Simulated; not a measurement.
# Co4Mn2O8, PBE +U: a self-consistent calculation at fixed positions

Program: an electronic-structure code (development build), plane waves with its own PAW datasets. The cell is a known structure type with other elements put in, at an estimated volume. It was generated, and needn't be a real material.

## Input

Lengths are in Å, energies in eV and positions fractional. Keys for the starting density, mixing and convergence are left out.

```yaml
crystal:
  lattice:
    - [1.64685997, 4.94057892, -5.40387712]
    - [3.29371895, 0.0, 0.0]
    - [-1.64685997, 1.64685897, 5.40387712]
  atoms:
    - { symbol: Co, position: [0.3231, 0.3538, 0.0307], spin: 3.0 }
    - { symbol: Co, position: [0.8231, 0.3538, 0.5307], spin: 3.0 }
    - { symbol: Co, position: [0.1769, 0.6462, 0.4693], spin: 3.0 }
    - { symbol: Co, position: [0.6769, 0.6462, 0.9693], spin: 3.0 }
    - { symbol: Mn, position: [0.0, 0.0, 0.0], spin: 4.5 }
    - { symbol: Mn, position: [0.5, 0.0, 0.5], spin: 4.5 }
    - { symbol: O, position: [0.25, 0.0, 0.25] }
    - { symbol: O, position: [0.75, 0.0, 0.75] }
    - { symbol: O, position: [0.0, 0.5, 0.0] }
    - { symbol: O, position: [0.5, 0.5, 0.5] }
    - { symbol: O, position: [0.4185, 0.163, 0.7445] }
    - { symbol: O, position: [0.9185, 0.163, 0.2445] }
    - { symbol: O, position: [0.0815, 0.837, 0.7555] }
    - { symbol: O, position: [0.5815, 0.837, 0.2555] }
kpoints:
  mp_grid: { grid: [3, 6, 4], shift: [0.0, 0.0, 0.5] }
magnetization:
  spin_polarized: true
scf:
  occupations: { method: fermi_dirac, width: 0.076 }
hamiltonian:
  pseudopotentials: { kind: paw }
  xc: pbe
  hubbard:
    projectors: all-electron-ortho-atomic
    sites:
      - { species: Co, l: d, u_eff: 2.02 }
      - { species: Mn, l: d, u_eff: 4.39 }
basis:
  ecutwfc: 420
```

## Result

- Free energy: -32815.3870 eV per cell, -2343.9562 eV per atom (its zero depends on the PAW datasets)
- Energy extrapolated to zero smearing: -32815.3870 eV per cell
- Valence electrons: 146
- k-points at the start of the run: 36 (the crystal's symmetry wasn't imposed)
- Spin: collinear
- Total spin moment of the cell: about 0.0 μB

Electrons near each atom are the smooth valence density's integral over a sphere (radii in Å: Co 1.39, Mn 1.40, O 0.95). The spheres may overlap, only waves up to 11 Å⁻¹ are summed, and the values aren't ionic charges. The spin moments are the program's own, from other spheres that don't overlap.

| Atom | Electrons | Spin moment, μB |
|---|---|---|
| Co 1 | 16.22 | 2.45 |
| Co 2 | 16.22 | -2.45 |
| Co 3 | 16.21 | -2.48 |
| Co 4 | 16.21 | 2.48 |
| Mn 5 | 19.60 | -2.10 |
| Mn 6 | 19.60 | 2.10 |
| O 7 | 6.12 | -0.07 |
| O 8 | 6.12 | 0.07 |
| O 9 | 6.13 | -0.05 |
| O 10 | 6.13 | 0.05 |
| O 11 | 5.75 | 0.05 |
| O 12 | 5.75 | -0.05 |
| O 13 | 5.76 | -0.04 |
| O 14 | 5.76 | 0.04 |

Long-wave Fourier components of the smooth valence density, as its integral over the cell times exp(-iG·r), in electrons:

| h k l | d, Å | Re | Im |
|---|---|---|---|
| 1 0 -1 | 5.404 | 21.9 | -0.01 |
| 1 1 -1 | 3.151 | -0.30 | -0.03 |
| 2 0 0 | 3.151 | -0.26 | 0.04 |
| 0 1 0 | 3.151 | -0.30 | 0.03 |
| 1 0 1 | 3.151 | -0.26 | -0.05 |
| 2 0 -2 | 2.702 | -14.4 | 0.01 |
| 2 1 -2 | 2.431 | 43.6 | 0.04 |
| 3 0 -1 | 2.431 | 43.6 | -0.02 |
| 1 -1 -1 | 2.431 | 43.6 | 0.04 |
| 0 0 2 | 2.431 | 43.6 | 0.03 |
| 1 -1 1 | 2.329 | 59.8 | 0.01 |
| 2 1 0 | 2.329 | 59.8 | 0.01 |
| 3 1 -1 | 2.139 | -14.3 | -0.02 |
| 2 -1 0 | 2.139 | -14.3 | -0.02 |

This state isn't known to be the ground state.
